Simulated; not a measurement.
# SrRuO6ZnBa, r2SCAN: a self-consistent calculation at fixed positions

Program: an electronic-structure code (development build), plane waves with its own PAW datasets. The cell is a stack of two films. It was generated, and needn't be a real material.

## Input

Lengths are in Å, energies in eV and positions fractional. Keys for the starting density, mixing and convergence are left out.

```yaml
crystal:
  lattice:
    - [3.978772, -0.039563, 0.093296]
    - [-0.039563, 3.939338, 0.10727]
    - [0.211347, 0.243004, 8.81579]
  atoms:
    - { symbol: Sr, position: [0.071045, 0.429704, 0.112608] }
    - { symbol: Ru, position: [0.520708, 0.954611, 0.30698] }
    - { symbol: O, position: [0.611304, 0.960965, 0.103985] }
    - { symbol: O, position: [0.094585, 0.916216, 0.297079] }
    - { symbol: O, position: [0.552788, 0.4519, 0.314954] }
    - { symbol: Zn, position: [0.995876, 0.462981, 0.584244] }
    - { symbol: Ba, position: [0.44813, 0.94625, 0.8257] }
    - { symbol: O, position: [0.541425, 0.419745, 0.598808] }
    - { symbol: O, position: [0.992151, 0.941448, 0.579466] }
    - { symbol: O, position: [0.984084, 0.379543, 0.815275] }
kpoints:
  mp_grid: { grid: [5, 5, 2], shift: [0.5, 0.0, 0.5] }
magnetization:
  spin_polarized: false
scf:
  occupations: { method: fermi_dirac }
  lower_state_search: "off"
hamiltonian:
  pseudopotentials: { kind: paw }
  xc: r2scan
total_charge: -1
basis:
  ecutwfc: 500
```

## Result

- Free energy: -22135.9295 eV per cell, -2213.5929 eV per atom (its zero depends on the PAW datasets)
- Energy extrapolated to zero smearing: -22135.7977 eV per cell
- Valence electrons: 85
- k-points at the start of the run: 25
- Spin: not polarised

Electrons near each atom are the smooth valence density's integral over a sphere (radii in Å: Sr 1.40, Ru 1.40, O 0.95, Zn 1.40, Ba 1.40). The spheres may overlap, only waves up to 11 Å⁻¹ are summed, and the values aren't ionic charges.

| Atom | Electrons |
|---|---|
| Sr 1 | 8.14 |
| Ru 2 | 16.27 |
| O 3 | 5.81 |
| O 4 | 5.87 |
| O 5 | 5.73 |
| Zn 6 | 12.10 |
| Ba 7 | 7.49 |
| O 8 | 5.64 |
| O 9 | 5.61 |
| O 10 | 5.67 |

Long-wave Fourier components of the smooth valence density, as its integral over the cell times exp(-iG·r), in electrons:

| h k l | d, Å | Re | Im |
|---|---|---|---|
| 0 0 1 | 8.798 | -11.4 | -9.07 |
| 0 0 2 | 4.399 | -12.5 | -6.34 |
| 1 0 0 | 3.975 | -0.60 | 1.75 |
| 0 1 0 | 3.934 | 2.25 | -1.81 |
| 1 0 1 | 3.690 | -2.62 | 12.9 |
| 0 1 1 | 3.668 | 11.2 | -14.1 |
| 1 0 -1 | 3.558 | -3.40 | -15.9 |
| 0 1 -1 | 3.519 | -1.85 | 12.8 |
| 1 0 2 | 3.023 | 13.1 | -12.6 |
| 0 1 2 | 3.017 | -13.2 | 10.1 |
| 0 0 3 | 2.933 | 5.07 | 15.9 |
| 1 0 -2 | 2.881 | 7.80 | 15.1 |
| 0 1 -2 | 2.855 | -5.08 | -13.8 |
| 1 -1 0 | 2.827 | -15.4 | 4.07 |

This state isn't known to be the ground state.
